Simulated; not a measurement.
# Ni2Si6Y2, r2SCAN: a self-consistent calculation at fixed positions

Program: an electronic-structure code (development build), plane waves with its own PAW datasets. The cell is strained, with displaced atoms. It was generated, and needn't be a real material.

## Input

Lengths are in Å, energies in eV and positions fractional. Keys for the starting density, mixing and convergence are left out.

```yaml
crystal:
  lattice:
    - [-3.706756, 0.152242, -0.026376]
    - [0.14985, -3.866491, 0.033627]
    - [-0.006, 1.843968, 10.655813]
  atoms:
    - { symbol: Ni, position: [0.500643, 0.608866, 0.228039] }
    - { symbol: Si, position: [0.005306, 0.564217, 0.121041] }
    - { symbol: "Y", position: [0.994661, 0.174148, 0.333432] }
    - { symbol: Si, position: [0.487327, 0.05211, 0.116766] }
    - { symbol: Si, position: [0.495378, 0.27936, 0.56953] }
    - { symbol: Ni, position: [0.513319, 0.384639, 0.784772] }
    - { symbol: Si, position: [0.5047, 0.724668, 0.453708] }
    - { symbol: "Y", position: [0.003608, 0.830785, 0.65452] }
    - { symbol: Si, position: [0.01823, 0.443706, 0.888234] }
    - { symbol: Si, position: [0.504926, 0.948127, 0.880777] }
kpoints:
  mp_grid: { grid: [5, 5, 2], shift: [0.0, 0.0, 0.0] }
magnetization:
  spin_polarized: false
scf:
  occupations: { method: fermi_dirac }
  lower_state_search: "off"
hamiltonian:
  pseudopotentials: { kind: paw }
  xc: r2scan
basis:
  ecutwfc: 500
```

## Result

- Free energy: -23250.0524 eV per cell, -2325.0052 eV per atom (its zero depends on the PAW datasets)
- Energy extrapolated to zero smearing: -23250.0139 eV per cell
- Valence electrons: 82
- k-points at the start of the run: 26
- Spin: not polarised

Electrons near each atom are the smooth valence density's integral over a sphere (radii in Å: Ni 1.38, Si 1.40, Y 1.40). The spheres may overlap, only waves up to 11 Å⁻¹ are summed, and the values aren't ionic charges.

| Atom | Electrons |
|---|---|
| Ni 1 | 18.52 |
| Si 2 | 3.81 |
| Y 3 | 9.04 |
| Si 4 | 3.62 |
| Si 5 | 3.86 |
| Ni 6 | 18.66 |
| Si 7 | 3.79 |
| Y 8 | 9.13 |
| Si 9 | 3.78 |
| Si 10 | 3.76 |

Long-wave Fourier components of the smooth valence density, as its integral over the cell times exp(-iG·r), in electrons:

| h k l | d, Å | Re | Im |
|---|---|---|---|
| 0 0 1 | 10.671 | -0.73 | -0.28 |
| 0 0 2 | 5.335 | -32.8 | 1.27 |
| 0 1 0 | 3.806 | -17.2 | -0.46 |
| 0 1 -1 | 3.784 | -17.4 | -1.88 |
| 1 0 0 | 3.698 | -20.2 | 1.04 |
| 0 0 3 | 3.557 | -7.74 | 3.73 |
| 1 0 -1 | 3.508 | -8.02 | 0.32 |
| 1 0 1 | 3.481 | -9.69 | -0.29 |
| 0 1 1 | 3.414 | 4.16 | -0.63 |
| 0 1 -2 | 3.368 | 3.48 | 2.70 |
| 1 0 -2 | 3.057 | 20.3 | 1.06 |
| 1 0 2 | 3.022 | 18.6 | -3.38 |
| 0 1 2 | 2.885 | 29.6 | -0.94 |
| 0 1 -3 | 2.839 | 28.8 | 2.55 |

This state isn't known to be the ground state.
